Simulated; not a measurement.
# Al2LaCd2, a composed functional: a self-consistent calculation at fixed positions

Program: an electronic-structure code (development build), plane waves with its own PAW datasets. The cell is disordered. It was generated, and needn't be a real material.

## Input

Lengths are in Å, energies in eV and positions fractional. Keys for the starting density, mixing and convergence are left out.

```yaml
crystal:
  lattice:
    - [4.42476, 0.513604, -0.138003]
    - [-0.365928, 5.430569, 0.160836]
    - [0.577719, -0.107679, 5.625267]
  atoms:
    - { symbol: Al, position: [0.028412, 0.974041, 0.880492] }
    - { symbol: Al, position: [0.105918, 0.495515, 0.846131] }
    - { symbol: La, position: [0.014333, 0.273125, 0.356714] }
    - { symbol: Cd, position: [0.526351, 0.86842, 0.567715] }
    - { symbol: Cd, position: [0.570573, 0.684843, 0.07864] }
kpoints:
  mp_grid: { grid: [4, 4, 3], shift: [0.0, 0.5, 0.5] }
magnetization:
  spin_polarized: false
scf:
  occupations: { method: fermi_dirac, width: 0.024 }
  lower_state_search: "off"
hamiltonian:
  pseudopotentials: { kind: paw }
  xc: { exchange: { rpbe: 0.9, pbe: 0.1 }, correlation: lda }
basis:
  ecutwfc: 420
```

## Result

- Free energy: -24062.9528 eV per cell, -4812.5906 eV per atom (its zero depends on the PAW datasets)
- Energy extrapolated to zero smearing: -24062.9470 eV per cell
- Valence electrons: 57
- k-points at the start of the run: 24
- Spin: not polarised

Electrons near each atom are the smooth valence density's integral over a sphere (radii in Å: Al 1.40, La 1.40, Cd 1.40). The spheres may overlap, only waves up to 11 Å⁻¹ are summed, and the values aren't ionic charges.

| Atom | Electrons |
|---|---|
| Al 1 | 2.03 |
| Al 2 | 2.06 |
| La 3 | 8.24 |
| Cd 4 | 18.80 |
| Cd 5 | 18.84 |

Long-wave Fourier components of the smooth valence density, as its integral over the cell times exp(-iG·r), in electrons:

| h k l | d, Å | Re | Im |
|---|---|---|---|
| 0 0 1 | 5.643 | -2.89 | -4.34 |
| 0 1 0 | 5.439 | 3.75 | 21.5 |
| 1 0 0 | 4.441 | -21.9 | 7.99 |
| 0 1 1 | 3.917 | -17.0 | 13.6 |
| 0 1 -1 | 3.916 | -12.0 | -2.04 |
| 1 0 1 | 3.612 | 1.80 | 0.82 |
| 1 1 0 | 3.522 | -13.3 | -28.4 |
| 1 0 -1 | 3.380 | -2.66 | 5.54 |
| 1 -1 0 | 3.363 | 2.85 | 26.7 |
| 1 1 1 | 3.064 | 3.75 | -5.20 |
| 1 -1 1 | 2.957 | 18.3 | -12.5 |
| 1 1 -1 | 2.918 | 15.9 | 1.59 |
| 1 -1 -1 | 2.826 | 12.9 | 2.80 |
| 0 0 2 | 2.821 | 14.8 | -16.4 |

This state isn't known to be the ground state.
